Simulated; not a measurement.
# F6KVCs2, PBE0: a self-consistent calculation at fixed positions

Program: an electronic-structure code (development build), plane waves with its own PAW datasets. The cell is strained, with displaced atoms. It was generated, and needn't be a real material.

## Input

Lengths are in Å, energies in eV and positions fractional. Keys for the starting density, mixing and convergence are left out.

```yaml
crystal:
  lattice:
    - [-0.109217, 4.642126, 4.554775]
    - [4.649546, 0.015764, 4.429794]
    - [4.718479, 4.586078, -0.053169]
  atoms:
    - { symbol: F, position: [0.796781, 0.211426, 0.216889] }
    - { symbol: F, position: [0.194566, 0.796174, 0.204677] }
    - { symbol: F, position: [0.222166, 0.780171, 0.794267] }
    - { symbol: F, position: [0.797523, 0.191645, 0.81093] }
    - { symbol: F, position: [0.211131, 0.228617, 0.769807] }
    - { symbol: F, position: [0.786259, 0.805729, 0.206028] }
    - { symbol: K, position: [0.494867, 0.509761, 0.476335] }
    - { symbol: V, position: [0.013104, 0.968526, 0.020251] }
    - { symbol: Cs, position: [0.231745, 0.282622, 0.243468] }
    - { symbol: Cs, position: [0.743551, 0.744406, 0.751158] }
kpoints:
  mp_grid: { grid: [2, 2, 2], shift: [0, 0, 0] }
magnetization:
  spin_polarized: false
scf:
  occupations: { method: fermi_dirac }
hamiltonian:
  pseudopotentials: { kind: paw }
  xc: pbe0
basis:
  ecutwfc: 420
```

## Result

The hybrid ran on the mesh above. Its free energy and density were then corrected to a 4×4×4 mesh, by adding the change that a PBE run showed between the two meshes.

- Free energy: -20660.4509 eV per cell, -2066.0451 eV per atom (its zero depends on the PAW datasets)
- Valence electrons: 82
- k-points at the start of the run: 8
- Spin: not polarised

Electrons near each atom are the smooth valence density's integral over a sphere (radii in Å: F 0.96, K 1.40, V 1.40, Cs 1.40). The spheres may overlap, only waves up to 11 Å⁻¹ are summed, and the values aren't ionic charges.

| Atom | Electrons |
|---|---|
| F 1 | 6.73 |
| F 2 | 6.85 |
| F 3 | 6.75 |
| F 4 | 6.75 |
| F 5 | 6.74 |
| F 6 | 6.81 |
| K 7 | 7.85 |
| V 8 | 13.64 |
| Cs 9 | 6.69 |
| Cs 10 | 6.69 |

Long-wave Fourier components of the smooth valence density, as its integral over the cell times exp(-iG·r), in electrons:

| h k l | d, Å | Re | Im |
|---|---|---|---|
| 1 0 0 | 5.445 | 14.5 | -1.08 |
| 0 0 1 | 5.356 | 14.1 | -2.39 |
| 1 1 1 | 5.278 | 15.2 | -1.17 |
| 0 1 0 | 5.250 | 12.2 | 2.34 |
| 0 1 1 | 4.736 | 20.3 | 1.62 |
| 1 0 1 | 4.606 | 21.6 | -1.80 |
| 1 1 0 | 4.516 | 20.4 | 2.57 |
| 1 0 -1 | 3.333 | 12.0 | 2.03 |
| 1 -1 0 | 3.315 | 12.7 | 1.67 |
| 1 1 2 | 3.288 | 13.1 | 2.46 |
| 2 1 1 | 3.250 | 13.2 | -1.07 |
| 1 2 1 | 3.207 | 11.4 | 3.72 |
| 0 1 -1 | 3.200 | 12.2 | 2.72 |
| 1 -1 -1 | 2.878 | 0.76 | -0.49 |

This state isn't known to be the ground state.
